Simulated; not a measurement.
# Y3Pd3Bi3, PBE: a self-consistent calculation at fixed positions

Program: an electronic-structure code (development build), plane waves with its own PAW datasets. The cell is a known structure type with other elements put in, at an estimated volume. It was generated, and needn't be a real material.

## Input

Lengths are in Å, energies in eV and positions fractional. Keys for the starting density, mixing and convergence are left out.

```yaml
crystal:
  lattice:
    - [7.706669, 0.0, 0.0]
    - [-3.853335, 6.674173, 0.0]
    - [0.0, 0.0, 3.941923]
  atoms:
    - { symbol: "Y", position: [0.585, 0.0, 0.5] }
    - { symbol: "Y", position: [0.415, 0.415, 0.5] }
    - { symbol: "Y", position: [0.0, 0.585, 0.5] }
    - { symbol: Pd, position: [0.0, 0.0, 0.5] }
    - { symbol: Bi, position: [0.245, 0.0, 0.0] }
    - { symbol: Bi, position: [0.755, 0.755, 0.0] }
    - { symbol: Bi, position: [0.0, 0.245, 0.0] }
    - { symbol: Pd, position: [0.3333, 0.6667, 0.0] }
    - { symbol: Pd, position: [0.6667, 0.3333, 0.0] }
kpoints:
  mp_grid: { grid: [3, 3, 5], shift: [0.0, 0.0, 0.5] }
magnetization:
  spin_polarized: false
scf:
  occupations: { method: gaussian, width: 0.0177 }
  lower_state_search: "off"
hamiltonian:
  pseudopotentials: { kind: paw }
  xc: pbe
basis:
  ecutwfc: 420
```

## Result

- Free energy: -69660.2622 eV per cell, -7740.0291 eV per atom (its zero depends on the PAW datasets)
- Energy extrapolated to zero smearing: -69660.2600 eV per cell
- Valence electrons: 132
- k-points at the start of the run: 12
- Spin: not polarised

Electrons near each atom are the smooth valence density's integral over a sphere (radii in Å: Y 1.40, Pd 1.40, Bi 1.40). The spheres may overlap, only waves up to 11 Å⁻¹ are summed, and the values aren't ionic charges.

| Atom | Electrons |
|---|---|
| Y 1 | 8.84 |
| Y 2 | 8.84 |
| Y 3 | 8.84 |
| Pd 4 | 17.60 |
| Bi 5 | 13.04 |
| Bi 6 | 13.04 |
| Bi 7 | 13.04 |
| Pd 8 | 17.33 |
| Pd 9 | 17.33 |

Long-wave Fourier components of the smooth valence density, as the integral over the cell of the density times exp(-iG·r), in electrons:

| h k l | d, Å | Re | Im |
|---|---|---|---|
| 0 1 0 | 6.674 | 7.10 | 0.00 |
| 1 0 0 | 6.674 | 7.10 | 0.00 |
| 1 -1 0 | 6.674 | 7.08 | 0.00 |
| 0 0 1 | 3.942 | 23.6 | 0.00 |
| 1 1 0 | 3.853 | 23.7 | -6.59 |
| 1 -2 0 | 3.853 | 23.7 | -6.59 |
| 2 -1 0 | 3.853 | 23.7 | 6.59 |
| 0 1 1 | 3.394 | -11.7 | 0.00 |
| 0 1 -1 | 3.394 | -11.7 | 0.00 |
| 1 0 1 | 3.394 | -11.7 | 0.00 |
| 1 0 -1 | 3.394 | -11.7 | 0.00 |
| 1 -1 1 | 3.394 | -11.7 | 0.00 |
| 1 -1 -1 | 3.394 | -11.7 | 0.00 |
| 0 2 0 | 3.337 | 2.64 | 0.00 |

This state isn't known to be the ground state.
